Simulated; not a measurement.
# FeF3La, BLYP: a self-consistent calculation at fixed positions

Program: an electronic-structure code (development build), plane waves with its own PAW datasets. The cell is a known structure type with other elements put in, at an estimated volume. It was generated, and needn't be a real material.

## Input

Lengths are in Å, energies in eV and positions fractional. Keys for the starting density, mixing and convergence are left out.

```yaml
crystal:
  lattice:
    - [4.036204, 0.0, 0.0]
    - [0.0, 4.036204, 0.0]
    - [0.0, 0.0, 4.036204]
  atoms:
    - { symbol: Fe, position: [0.5, 0.5, 0.5] }
    - { symbol: F, position: [0.5, 0.5, 0.0] }
    - { symbol: F, position: [0.0, 0.5, 0.5] }
    - { symbol: F, position: [0.5, 0.0, 0.5] }
    - { symbol: La, position: [0.0, 0.0, 0.0] }
kpoints:
  mp_grid: { grid: [5, 5, 5], shift: [0.5, 0.5, 0.5] }
magnetization:
  spin_polarized: false
scf:
  occupations: { method: fermi_dirac, width: 0.055 }
  lower_state_search: "off"
hamiltonian:
  pseudopotentials: { kind: paw }
  xc: blyp
basis:
  ecutwfc: 420
```

## Result

- Free energy: -13190.6516 eV per cell, -2638.1303 eV per atom (its zero depends on the PAW datasets)
- Energy extrapolated to zero smearing: -13190.6119 eV per cell
- Valence electrons: 48
- k-points at the start of the run: 10
- Spin: not polarised

Electrons near each atom are the smooth valence density's integral over a sphere (radii in Å: Fe 1.40, F 0.96, La 1.40). The spheres may overlap, only waves up to 11 Å⁻¹ are summed, and the values aren't ionic charges.

| Atom | Electrons |
|---|---|
| Fe 1 | 16.15 |
| F 2 | 6.75 |
| F 3 | 6.75 |
| F 4 | 6.75 |
| La 5 | 8.20 |

Long-wave Fourier components of the smooth valence density, as its integral over the cell times exp(-iG·r), in electrons:

| h k l | d, Å | Re | Im |
|---|---|---|---|
| 0 0 1 | 4.036 | -13.3 | 0.00 |
| 0 1 0 | 4.036 | -13.3 | 0.00 |
| 1 0 0 | 4.036 | -13.3 | 0.00 |
| 0 1 1 | 2.854 | 9.63 | 0.00 |
| 0 1 -1 | 2.854 | 9.63 | 0.00 |
| 1 0 1 | 2.854 | 9.63 | 0.00 |
| 1 0 -1 | 2.854 | 9.63 | 0.00 |
| 1 1 0 | 2.854 | 9.63 | 0.00 |
| 1 -1 0 | 2.854 | 9.63 | 0.00 |
| 1 1 1 | 2.330 | 6.44 | 0.00 |
| 1 1 -1 | 2.330 | 6.44 | 0.00 |
| 1 -1 1 | 2.330 | 6.44 | 0.00 |
| 1 -1 -1 | 2.330 | 6.44 | 0.00 |
| 0 0 2 | 2.018 | 22.2 | 0.00 |

This state isn't known to be the ground state.
